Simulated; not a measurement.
# Ta2O5, PBE with spin-orbit coupling: a self-consistent calculation at fixed positions

Program: an electronic-structure code (development build), plane waves with its own PAW datasets. The cell is strained, with displaced atoms. It was generated, and needn't be a real material.

## Input

Lengths are in Å, energies in eV and positions fractional. Keys for the starting density, mixing and convergence are left out.

```yaml
crystal:
  lattice:
    - [2.63646078, 2.32867351, -0.05109706]
    - [2.6488805, -2.34248372, 0.00902566]
    - [1.89403422, 0.06631283, -5.72232171]
  atoms:
    - { symbol: Ta, position: [0.22646972, 0.20326795, 0.75015019] }
    - { symbol: Ta, position: [0.81028622, 0.77541347, 0.27884077] }
    - { symbol: O, position: [0.35222472, 0.06033311, 0.0608954] }
    - { symbol: O, position: [0.98314943, 0.64313088, 0.95287493] }
    - { symbol: O, position: [0.77324331, 0.39136037, 0.67822491] }
    - { symbol: O, position: [0.5728779, 0.21254781, 0.32509963] }
    - { symbol: O, position: [0.20533045, 0.82981609, 0.4978822] }
kpoints:
  mp_grid: { grid: [5, 5, 3], shift: [0.0, 0.0, 0.0] }
magnetization:
  noncollinear: true
  spin_orbit: true
scf:
  occupations: { method: fermi_dirac, width: 0.0124 }
hamiltonian:
  pseudopotentials: { kind: paw_fr }
  xc: pbe
basis:
  ecutwfc: 420
```

## Result

- Free energy: -22747.3902 eV per cell, -3249.6272 eV per atom (its zero depends on the PAW datasets)
- Energy extrapolated to zero smearing: -22747.3902 eV per cell
- Valence electrons: 56
- k-points at the start of the run: 38
- Spin: spinor wavefunctions, with every site's spin moment under 0.01 μB

Electrons near each atom are the smooth valence density's integral over a sphere (radii in Å: Ta 1.40, O 0.95). The spheres may overlap, only waves up to 11 Å⁻¹ are summed, and the values aren't ionic charges.

| Atom | Electrons |
|---|---|
| Ta 1 | 11.84 |
| Ta 2 | 11.86 |
| O 3 | 5.74 |
| O 4 | 5.74 |
| O 5 | 5.93 |
| O 6 | 5.95 |
| O 7 | 5.76 |

Long-wave Fourier components of the smooth valence density, as its integral over the cell times exp(-iG·r), in electrons:

| h k l | d, Å | Re | Im |
|---|---|---|---|
| 0 0 1 | 5.706 | -1.76 | -0.30 |
| 0 1 0 | 3.437 | 4.47 | -1.29 |
| 1 0 0 | 3.392 | 3.42 | -1.51 |
| 1 0 1 | 3.276 | 11.1 | 2.60 |
| 0 1 1 | 3.249 | 10.2 | -5.97 |
| 0 0 2 | 2.853 | -5.79 | 1.80 |
| 0 1 -1 | 2.711 | -8.38 | 5.41 |
| 1 0 -1 | 2.653 | -5.64 | -7.07 |
| 1 1 1 | 2.623 | -0.40 | 2.04 |
| 1 1 0 | 2.502 | -8.27 | 0.78 |
| 1 0 2 | 2.493 | -0.67 | -7.51 |
| 0 1 2 | 2.453 | -1.87 | 8.55 |
| 1 -1 0 | 2.335 | -1.50 | -16.3 |
| 1 1 2 | 2.280 | -3.61 | -1.77 |

This state isn't known to be the ground state.
